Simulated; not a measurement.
# Tb2Ni2Mg3, PBE: a self-consistent calculation at fixed positions

Program: an electronic-structure code (development build), plane waves with its own PAW datasets. The cell is strained, with displaced atoms. It was generated, and needn't be a real material.

## Input

Lengths are in Å, energies in eV and positions fractional. Keys for the starting density, mixing and convergence are left out.

```yaml
crystal:
  lattice:
    - [4.006544, 0.050495, 0.008372]
    - [1.868728, -10.671202, -0.093622]
    - [-0.007698, -0.033751, -3.691907]
  atoms:
    - { symbol: Tb, position: [0.223818, 0.634255, 0.091579] }
    - { symbol: Tb, position: [0.842817, 0.35855, 0.049476] }
    - { symbol: Ni, position: [0.226697, 0.439236, 0.457303] }
    - { symbol: Ni, position: [0.744796, 0.560627, 0.45515] }
    - { symbol: Mg, position: [0.377816, 0.160741, 0.56009] }
    - { symbol: Mg, position: [0.62742, 0.845088, 0.54767] }
    - { symbol: Mg, position: [0.984542, 0.95809, 0.938224] }
kpoints:
  mp_grid: { grid: [5, 2, 5], shift: [0.0, 0.0, 0.0] }
magnetization:
  spin_polarized: false
scf:
  occupations: { method: fermi_dirac }
  lower_state_search: "off"
hamiltonian:
  pseudopotentials: { kind: paw }
  xc: pbe
basis:
  ecutwfc: 420
```

## Result

- Free energy: -37328.0234 eV per cell, -5332.5748 eV per atom (its zero depends on the PAW datasets)
- Energy extrapolated to zero smearing: -37327.1763 eV per cell
- Valence electrons: 104
- k-points at the start of the run: 26
- Spin: not polarised

Electrons near each atom are the smooth valence density's integral over a sphere (radii in Å: Tb 1.40, Ni 1.38, Mg 1.40). The spheres may overlap, only waves up to 11 Å⁻¹ are summed, and the values aren't ionic charges.

| Atom | Electrons |
|---|---|
| Tb 1 | 17.10 |
| Tb 2 | 17.02 |
| Ni 3 | 17.98 |
| Ni 4 | 17.94 |
| Mg 5 | 8.80 |
| Mg 6 | 8.93 |
| Mg 7 | 8.90 |

Long-wave Fourier components of the smooth valence density, as its integral over the cell times exp(-iG·r), in electrons:

| h k l | d, Å | Re | Im |
|---|---|---|---|
| 0 1 0 | 10.693 | -36.3 | 1.78 |
| 0 2 0 | 5.346 | 19.2 | 4.43 |
| 1 0 0 | 3.955 | 8.35 | -0.97 |
| 1 1 0 | 3.919 | -8.11 | -0.24 |
| 0 0 1 | 3.691 | -12.1 | -11.5 |
| 0 3 0 | 3.564 | 0.59 | 7.74 |
| 1 -1 0 | 3.530 | -4.07 | 5.26 |
| 0 1 1 | 3.509 | 12.0 | 20.5 |
| 0 1 -1 | 3.470 | 7.98 | -19.7 |
| 1 2 0 | 3.455 | -2.97 | 10.7 |
| 0 2 1 | 3.064 | -15.4 | 0.48 |
| 0 2 -1 | 3.012 | -7.46 | 7.59 |
| 1 -2 0 | 2.961 | 21.2 | -9.22 |
| 1 3 0 | 2.888 | 5.38 | -0.02 |

This state isn't known to be the ground state.
